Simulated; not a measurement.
# SnLuAu, HSE06 with spin-orbit coupling: a self-consistent calculation at fixed positions

Program: an electronic-structure code (development build), plane waves with its own PAW datasets. The cell matches entry 1510228 of the Crystallography Open Database, at 0.993 times its volume per atom.

## Input

Lengths are in Å, energies in eV and positions fractional. Keys for the starting density, mixing and convergence are left out.

```yaml
crystal:
  lattice:
    - [0.0, 3.274962, 3.274962]
    - [3.274962, 0.0, 3.274962]
    - [3.274962, 3.274962, 0.0]
  atoms:
    - { symbol: Sn, position: [0.0, 0.0, 0.0] }
    - { symbol: Lu, position: [0.5, 0.5, 0.5] }
    - { symbol: Au, position: [0.25, 0.25, 0.25] }
kpoints:
  mp_grid: { grid: [3, 3, 3], shift: [0, 0, 0] }
magnetization:
  noncollinear: true
  spin_orbit: true
scf:
  occupations: { method: methfessel_paxton, width: 0.0914 }
hamiltonian:
  pseudopotentials: { kind: paw_fr }
  xc: hse06
basis:
  ecutwfc: 420
```

## Result

The hybrid ran on the mesh above. Its free energy and density were then corrected to a 5×5×5 mesh, by adding the change that a PBE run showed between the two meshes.

- Free energy: -33928.2504 eV per cell, -11309.4168 eV per atom (its zero depends on the PAW datasets)
- Valence electrons: 58
- k-points at the start of the run: 4
- Spin: spinor wavefunctions, with every site's spin moment under 0.01 μB

Electrons near each atom are the smooth valence density's integral over a sphere (radii in Å: Sn 1.40, Lu 1.40, Au 1.40). The spheres may overlap, only waves up to 11 Å⁻¹ are summed, and the values aren't ionic charges.

| Atom | Electrons |
|---|---|
| Sn 1 | 12.32 |
| Lu 2 | 22.89 |
| Au 3 | 18.13 |

Long-wave Fourier components of the smooth valence density, as its integral over the cell times exp(-iG·r), in electrons:

| h k l | d, Å | Re | Im |
|---|---|---|---|
| 0 0 1 | 3.782 | -9.55 | -13.9 |
| 0 1 0 | 3.782 | -9.55 | -13.9 |
| 1 0 0 | 3.782 | -9.55 | -13.9 |
| 1 1 1 | 3.782 | -9.55 | 13.9 |
| 0 1 1 | 3.275 | 14.2 | 0.00 |
| 1 0 1 | 3.275 | 14.2 | 0.00 |
| 1 1 0 | 3.275 | 14.2 | 0.00 |
| 0 1 -1 | 2.316 | 29.3 | 0.00 |
| 1 0 -1 | 2.316 | 29.3 | 0.00 |
| 1 1 2 | 2.316 | 29.3 | 0.00 |
| 1 2 1 | 2.316 | 29.3 | 0.00 |
| 1 -1 0 | 2.316 | 29.3 | 0.00 |
| 2 1 1 | 2.316 | 29.3 | 0.00 |
| 0 1 2 | 1.975 | -7.30 | 6.71 |

This state isn't known to be the ground state.
